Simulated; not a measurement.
# Mo4Li4S8, r2SCAN: a self-consistent calculation at fixed positions

Program: an electronic-structure code (development build), plane waves with its own PAW datasets. The cell is strained, with displaced atoms. It was generated, and needn't be a real material.

## Input

Lengths are in Å, energies in eV and positions fractional. Keys for the starting density, mixing and convergence are left out.

```yaml
crystal:
  lattice:
    - [3.881348, 5.245853, -0.00052]
    - [-3.461141, 5.356733, 0.065433]
    - [0.044074, 0.263806, 6.421815]
  atoms:
    - { symbol: Mo, position: [0.487748, 0.206339, 0.524887] }
    - { symbol: Mo, position: [0.471309, 0.813839, 0.519551] }
    - { symbol: Li, position: [0.018705, 0.683738, 0.989033] }
    - { symbol: Li, position: [0.997289, 0.26309, 0.995739] }
    - { symbol: Mo, position: [0.956566, 0.826098, 0.484858] }
    - { symbol: Mo, position: [0.122627, 0.153936, 0.495027] }
    - { symbol: S, position: [0.084342, 0.48559, 0.772461] }
    - { symbol: S, position: [0.946741, 0.538419, 0.214042] }
    - { symbol: S, position: [0.68424, 0.869238, 0.773797] }
    - { symbol: S, position: [0.337295, 0.154996, 0.203283] }
    - { symbol: S, position: [0.110047, 0.891757, 0.747544] }
    - { symbol: S, position: [0.843358, 0.111784, 0.197396] }
    - { symbol: S, position: [0.689606, 0.393898, 0.777669] }
    - { symbol: S, position: [0.3286, 0.550688, 0.254736] }
    - { symbol: Li, position: [0.565162, 0.21692, 0.980554] }
    - { symbol: Li, position: [0.507257, 0.785702, 0.993051] }
kpoints:
  mp_grid: { grid: [3, 3, 3], shift: [0.5, 0.5, 0.0] }
magnetization:
  spin_polarized: false
scf:
  occupations: { method: fermi_dirac }
  lower_state_search: "off"
hamiltonian:
  pseudopotentials: { kind: paw }
  xc: r2scan
basis:
  ecutwfc: 500
```

## Result

- Free energy: -27940.4644 eV per cell, -1746.2790 eV per atom (its zero depends on the PAW datasets)
- Energy extrapolated to zero smearing: -27940.3712 eV per cell
- Valence electrons: 116
- k-points at the start of the run: 14
- Spin: not polarised

Electrons near each atom are the smooth valence density's integral over a sphere (radii in Å: Mo 1.40, Li 1.40, S 1.32). The spheres may overlap, only waves up to 11 Å⁻¹ are summed, and the values aren't ionic charges.

| Atom | Electrons |
|---|---|
| Mo 1 | 12.63 |
| Mo 2 | 12.65 |
| Li 3 | 4.66 |
| Li 4 | 3.81 |
| Mo 5 | 12.86 |
| Mo 6 | 12.91 |
| S 7 | 5.47 |
| S 8 | 5.47 |
| S 9 | 5.67 |
| S 10 | 5.63 |
| S 11 | 5.85 |
| S 12 | 5.43 |
| S 13 | 5.37 |
| S 14 | 5.30 |
| Li 15 | 3.72 |
| Li 16 | 3.13 |

Long-wave Fourier components of the smooth valence density, as the integral over the cell of the density times exp(-iG·r), in electrons:

| h k l | d, Å | Re | Im |
|---|---|---|---|
| 0 0 1 | 6.420 | -31.2 | 2.96 |
| 1 0 0 | 6.105 | 3.40 | -6.49 |
| 0 1 0 | 5.966 | 15.2 | -1.37 |
| 1 1 0 | 5.298 | -8.30 | 4.35 |
| 1 0 1 | 4.478 | -0.65 | 6.83 |
| 0 1 1 | 4.437 | -22.8 | -0.74 |
| 1 0 -1 | 4.372 | 9.01 | 12.0 |
| 0 1 -1 | 4.307 | -12.5 | -3.67 |
| 1 1 1 | 4.185 | 5.30 | 1.06 |
| 1 1 -1 | 3.994 | 0.68 | 0.51 |
| 1 -1 0 | 3.671 | 2.34 | -5.55 |
| 2 1 0 | 3.214 | -2.77 | 6.27 |
| 0 0 2 | 3.210 | 18.0 | -3.47 |
| 1 -1 -1 | 3.192 | -13.6 | 8.49 |

This state isn't known to be the ground state.
